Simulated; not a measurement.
# Sm2Si2Sn, PBE: a self-consistent calculation at fixed positions

Program: an electronic-structure code (development build), plane waves with its own PAW datasets. The cell is a known structure type with other elements put in, then strained and with its atoms displaced. It was generated, and needn't be a real material.

## Input

Lengths are in Å, energies in eV and positions fractional. Keys for the starting density, mixing and convergence are left out.

```yaml
crystal:
  lattice:
    - [-0.003526, 0.001005, 4.309826]
    - [4.534685, -3.050902, 2.150493]
    - [4.537042, 3.049163, -2.15791]
  atoms:
    - { symbol: Sm, position: [0.459944, 0.710104, 0.720308] }
    - { symbol: Sm, position: [0.546435, 0.272416, 0.337874] }
    - { symbol: Si, position: [0.804716, 0.716624, 0.326818] }
    - { symbol: Si, position: [0.23516, 0.270761, 0.713869] }
    - { symbol: Sn, position: [0.015139, 0.013503, 0.028054] }
kpoints:
  mp_grid: { grid: [5, 4, 4], shift: [0.0, 0.0, 0.0] }
magnetization:
  spin_polarized: false
scf:
  occupations: { method: fermi_dirac }
  lower_state_search: "off"
hamiltonian:
  pseudopotentials: { kind: paw }
  xc: pbe
basis:
  ecutwfc: 420
```

## Result

- Free energy: -23778.7387 eV per cell, -4755.7477 eV per atom (its zero depends on the PAW datasets)
- Energy extrapolated to zero smearing: -23777.9551 eV per cell
- Valence electrons: 54
- k-points at the start of the run: 42
- Spin: not polarised

Electrons near each atom are the smooth valence density's integral over a sphere (radii in Å: Sm 1.40, Si 1.40, Sn 1.40). The spheres may overlap, only waves up to 11 Å⁻¹ are summed, and the values aren't ionic charges.

| Atom | Electrons |
|---|---|
| Sm 1 | 13.71 |
| Sm 2 | 13.72 |
| Si 3 | 3.29 |
| Si 4 | 3.32 |
| Sn 5 | 12.31 |

Long-wave Fourier components of the smooth valence density, as its integral over the cell times exp(-iG·r), in electrons:

| h k l | d, Å | Re | Im |
|---|---|---|---|
| 0 1 0 | 5.064 | 5.52 | -1.26 |
| 0 0 1 | 5.062 | 0.37 | -0.11 |
| 0 1 1 | 4.536 | -4.82 | -0.63 |
| 1 0 -1 | 3.895 | 8.07 | 1.15 |
| 1 1 0 | 3.890 | 15.6 | -1.09 |
| 1 0 0 | 3.521 | -9.20 | -0.60 |
| 1 1 -1 | 3.519 | -9.05 | -4.30 |
| 0 1 -1 | 3.050 | 23.1 | 4.51 |
| 1 -1 -1 | 2.783 | 22.8 | 2.89 |
| 1 0 -2 | 2.782 | 21.6 | 6.86 |
| 1 1 1 | 2.779 | 18.3 | -4.39 |
| 1 2 0 | 2.779 | 20.0 | -0.87 |
| 0 2 1 | 2.710 | 17.6 | -3.27 |
| 0 1 2 | 2.709 | 17.8 | -6.76 |

This state isn't known to be the ground state.
